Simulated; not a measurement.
# In2Fe2O6, PBE: a self-consistent calculation at fixed positions

Program: an electronic-structure code (development build), plane waves with its own PAW datasets. The cell is strained, with displaced atoms. It was generated, and needn't be a real material.

## Input

Lengths are in Å, energies in eV and positions fractional. Keys for the starting density, mixing and convergence are left out.

```yaml
crystal:
  lattice:
    - [3.213117, 0.026835, -0.005116]
    - [-1.583319, 2.663706, -0.008341]
    - [-0.01872, -0.046055, 12.046197]
  atoms:
    - { symbol: In, position: [0.972208, 0.988277, 0.004812] }
    - { symbol: In, position: [0.995982, 0.969758, 0.500066] }
    - { symbol: Fe, position: [0.639968, 0.348883, 0.263775] }
    - { symbol: Fe, position: [0.292833, 0.674572, 0.757673] }
    - { symbol: O, position: [0.667849, 0.358386, 0.082608] }
    - { symbol: O, position: [0.292157, 0.650994, 0.596588] }
    - { symbol: O, position: [0.772852, 0.395987, 0.412107] }
    - { symbol: O, position: [0.425465, 0.730821, 0.915056] }
    - { symbol: O, position: [0.031181, 0.002222, 0.263208] }
    - { symbol: O, position: [0.973423, 0.088175, 0.751278] }
kpoints:
  mp_grid: { grid: [6, 7, 2], shift: [0.0, 0.0, 0.0] }
magnetization:
  spin_polarized: false
scf:
  occupations: { method: fermi_dirac }
  lower_state_search: "off"
hamiltonian:
  pseudopotentials: { kind: paw }
  xc: pbe
basis:
  ecutwfc: 420
```

## Result

- Free energy: -23554.9888 eV per cell, -2355.4989 eV per atom (its zero depends on the PAW datasets)
- Energy extrapolated to zero smearing: -23554.8746 eV per cell
- Valence electrons: 94
- k-points at the start of the run: 44
- Spin: not polarised

Electrons near each atom are the smooth valence density's integral over a sphere (radii in Å: In 1.40, Fe 1.40, O 0.95). The spheres may overlap, only waves up to 11 Å⁻¹ are summed, and the values aren't ionic charges.

| Atom | Electrons |
|---|---|
| In 1 | 12.33 |
| In 2 | 12.14 |
| Fe 3 | 17.25 |
| Fe 4 | 17.45 |
| O 5 | 5.80 |
| O 6 | 5.75 |
| O 7 | 5.88 |
| O 8 | 5.82 |
| O 9 | 5.82 |
| O 10 | 5.87 |

Long-wave Fourier components of the smooth valence density, as its integral over the cell times exp(-iG·r), in electrons:

| h k l | d, Å | Re | Im |
|---|---|---|---|
| 0 0 1 | 12.046 | -0.68 | 0.04 |
| 0 0 2 | 6.023 | -7.60 | 4.01 |
| 0 0 3 | 4.015 | 4.19 | -1.35 |
| 0 0 4 | 3.011 | 34.7 | -8.01 |
| 1 0 0 | 2.776 | 6.04 | 1.09 |
| 1 -1 0 | 2.734 | 1.70 | -1.21 |
| 1 0 -1 | 2.709 | -28.9 | -0.79 |
| 1 0 1 | 2.701 | 19.7 | 3.17 |
| 0 1 0 | 2.677 | 1.18 | 2.11 |
| 1 -1 1 | 2.667 | -26.2 | -3.19 |
| 1 -1 -1 | 2.666 | 29.7 | 9.05 |
| 0 1 -1 | 2.617 | 24.7 | -1.31 |
| 0 1 1 | 2.609 | -20.3 | 2.37 |
| 1 0 -2 | 2.527 | 14.1 | 5.74 |

This state isn't known to be the ground state.
